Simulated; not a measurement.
# Li15Sm5Rh10, r2SCAN: a self-consistent calculation at fixed positions

Program: an electronic-structure code (development build), plane waves with its own PAW datasets. The cell is a slab in vacuum. It was generated, and needn't be a real material.

## Input

Lengths are in Å, energies in eV and positions fractional. Keys for the starting density, mixing and convergence are left out.

```yaml
crystal:
  lattice:
    - [7.795772, 0.0, 0.0]
    - [-1.067234, -3.99195, 0.0]
    - [0.0, 0.0, 26.899186]
  atoms:
    - { symbol: Li, position: [0.524214, 0.060739, 0.084919] }
    - { symbol: Li, position: [0.754868, 0.68597, 0.201051] }
    - { symbol: Li, position: [0.980605, 0.297171, 0.321047] }
    - { symbol: Li, position: [0.223135, 0.924953, 0.43855] }
    - { symbol: Li, position: [0.453758, 0.533561, 0.556797] }
    - { symbol: Li, position: [0.663379, 0.633477, 0.009848] }
    - { symbol: Li, position: [0.903163, 0.252104, 0.128708] }
    - { symbol: Li, position: [0.136727, 0.857479, 0.248143] }
    - { symbol: Li, position: [0.359795, 0.489942, 0.365268] }
    - { symbol: Li, position: [0.58785, 0.117218, 0.484388] }
    - { symbol: Li, position: [0.714565, 0.668335, 0.108739] }
    - { symbol: Li, position: [0.946535, 0.282477, 0.227692] }
    - { symbol: Li, position: [0.17463, 0.898211, 0.341783] }
    - { symbol: Li, position: [0.40258, 0.513217, 0.46093] }
    - { symbol: Li, position: [0.641456, 0.129833, 0.58004] }
    - { symbol: Sm, position: [0.090595, 0.838124, 0.046606] }
    - { symbol: Sm, position: [0.324405, 0.469572, 0.165811] }
    - { symbol: Sm, position: [0.555227, 0.07978, 0.285235] }
    - { symbol: Sm, position: [0.789331, 0.706627, 0.403776] }
    - { symbol: Sm, position: [0.025104, 0.318746, 0.520005] }
    - { symbol: Rh, position: [0.827251, 0.212525, 0.037234] }
    - { symbol: Rh, position: [0.055365, 0.837163, 0.155065] }
    - { symbol: Rh, position: [0.294924, 0.44286, 0.272721] }
    - { symbol: Rh, position: [0.527581, 0.06138, 0.38985] }
    - { symbol: Rh, position: [0.755435, 0.691573, 0.510553] }
    - { symbol: Rh, position: [0.355341, 0.461476, 0.056824] }
    - { symbol: Rh, position: [0.594793, 0.099718, 0.178881] }
    - { symbol: Rh, position: [0.820943, 0.722565, 0.29348] }
    - { symbol: Rh, position: [0.058966, 0.337681, 0.41156] }
    - { symbol: Rh, position: [0.286239, 0.960556, 0.527772] }
kpoints:
  mp_grid: { grid: [3, 5, 1], shift: [0.0, 0.5, 0.0] }
magnetization:
  spin_polarized: false
scf:
  occupations: { method: fermi_dirac }
  lower_state_search: standard
hamiltonian:
  pseudopotentials: { kind: paw }
  xc: r2scan
basis:
  ecutwfc: 500
```

## Result

- Free energy: -108497.0455 eV per cell, -3616.5682 eV per atom (its zero depends on the PAW datasets)
- Valence electrons: 295
- Spin: not polarised

Electrons near each atom are the smooth valence density's integral over a sphere (radii in Å: Li 1.40, Sm 1.40, Rh 1.40). The spheres may overlap, only waves up to 11 Å⁻¹ are summed, and the values aren't ionic charges.

| Atom | Electrons |
|---|---|
| Li 1 | 2.98 |
| Li 2 | 3.13 |
| Li 3 | 3.08 |
| Li 4 | 3.12 |
| Li 5 | 2.87 |
| Li 6 | 2.73 |
| Li 7 | 3.11 |
| Li 8 | 3.09 |
| Li 9 | 3.09 |
| Li 10 | 3.07 |
| Li 11 | 2.79 |
| Li 12 | 2.80 |
| Li 13 | 2.80 |
| Li 14 | 2.81 |
| Li 15 | 2.51 |
| Sm 16 | 13.73 |
| Sm 17 | 13.75 |
| Sm 18 | 13.80 |
| Sm 19 | 13.76 |
| Sm 20 | 13.74 |
| Rh 21 | 16.22 |
| Rh 22 | 16.28 |
| Rh 23 | 16.30 |
| Rh 24 | 16.29 |
| Rh 25 | 16.24 |
| Rh 26 | 16.20 |
| Rh 27 | 16.27 |
| Rh 28 | 16.26 |
| Rh 29 | 16.28 |
| Rh 30 | 16.25 |

Long-wave Fourier components of the smooth valence density, as its integral over the cell times exp(-iG·r), in electrons:

| h k l | d, Å | Re | Im |
|---|---|---|---|
| 0 0 1 | 26.899 | -35.5 | -150 |
| 0 0 2 | 13.450 | 39.5 | -18.6 |
| 0 0 3 | 8.966 | -23.7 | -28.6 |
| 1 0 0 | 7.531 | 3.52 | 0.21 |
| 1 0 1 | 7.252 | 1.90 | -1.84 |
| 1 0 -1 | 7.252 | 0.88 | -17.7 |
| 0 0 4 | 6.725 | 28.9 | -33.4 |
| 1 0 2 | 6.571 | 4.43 | -1.76 |
| 1 0 -2 | 6.571 | 43.9 | 3.39 |
| 1 0 3 | 5.767 | -1.59 | -1.98 |
| 1 0 -3 | 5.767 | -5.69 | 29.5 |
| 0 0 5 | 5.380 | -5.74 | -3.77 |
| 1 0 4 | 5.016 | 1.14 | 0.74 |
| 1 0 -4 | 5.016 | 9.91 | 3.06 |

This state isn't known to be the ground state.
